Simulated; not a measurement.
# HSiAsCa, PBE: a self-consistent calculation at fixed positions

Program: an electronic-structure code (development build), plane waves with its own PAW datasets. The cell is a known structure type with other elements put in, then strained and with its atoms displaced. It was generated, and needn't be a real material.

## Input

Lengths are in Å, energies in eV and positions fractional. Keys for the starting density, mixing and convergence are left out.

```yaml
crystal:
  lattice:
    - [4.220309, -0.003669, -0.010327]
    - [-2.113332, 3.697457, 0.00737]
    - [-0.012023, 0.002966, 4.891785]
  atoms:
    - { symbol: H, position: [0.687887, 0.334986, 0.872074] }
    - { symbol: Si, position: [0.303865, 0.668676, 0.443032] }
    - { symbol: As, position: [0.665633, 0.339153, 0.535768] }
    - { symbol: Ca, position: [0.991471, 0.035045, 0.978161] }
kpoints:
  mp_grid: { grid: [5, 5, 4], shift: [0.5, 0.0, 0.5] }
magnetization:
  spin_polarized: false
scf:
  occupations: { method: fermi_dirac }
  lower_state_search: "off"
hamiltonian:
  pseudopotentials: { kind: paw }
  xc: pbe
basis:
  ecutwfc: 420
```

## Result

- Free energy: -7324.8020 eV per cell, -1831.2005 eV per atom (its zero depends on the PAW datasets)
- Energy extrapolated to zero smearing: -7324.7845 eV per cell
- Valence electrons: 30
- k-points at the start of the run: 50
- Spin: not polarised

Electrons near each atom are the smooth valence density's integral over a sphere (radii in Å: H 0.66, Si 1.40, As 1.40, Ca 1.40). The spheres may overlap, only waves up to 11 Å⁻¹ are summed, and the values aren't ionic charges.

| Atom | Electrons |
|---|---|
| H 1 | 0.68 |
| Si 2 | 3.27 |
| As 3 | 14.26 |
| Ca 4 | 8.37 |

Long-wave Fourier components of the smooth valence density, as its integral over the cell times exp(-iG·r), in electrons:

| h k l | d, Å | Re | Im |
|---|---|---|---|
| 0 0 1 | 4.892 | -6.53 | 3.56 |
| 0 1 0 | 3.696 | -0.95 | -10.1 |
| 1 -1 0 | 3.668 | -0.65 | -7.52 |
| 1 0 0 | 3.662 | -0.09 | 9.12 |
| 0 1 1 | 2.950 | 13.4 | 5.30 |
| 0 1 -1 | 2.947 | 7.90 | 6.27 |
| 1 -1 -1 | 2.941 | 7.61 | 9.32 |
| 1 0 -1 | 2.937 | 13.1 | -6.32 |
| 1 -1 1 | 2.928 | 12.3 | 8.61 |
| 1 0 1 | 2.926 | 7.67 | -7.12 |
| 0 0 2 | 2.446 | 12.5 | -1.77 |
| 1 -2 0 | 2.129 | 11.7 | 2.43 |
| 1 1 0 | 2.126 | 12.1 | -0.92 |
| 2 -1 0 | 2.110 | 11.8 | 1.55 |

This state isn't known to be the ground state.
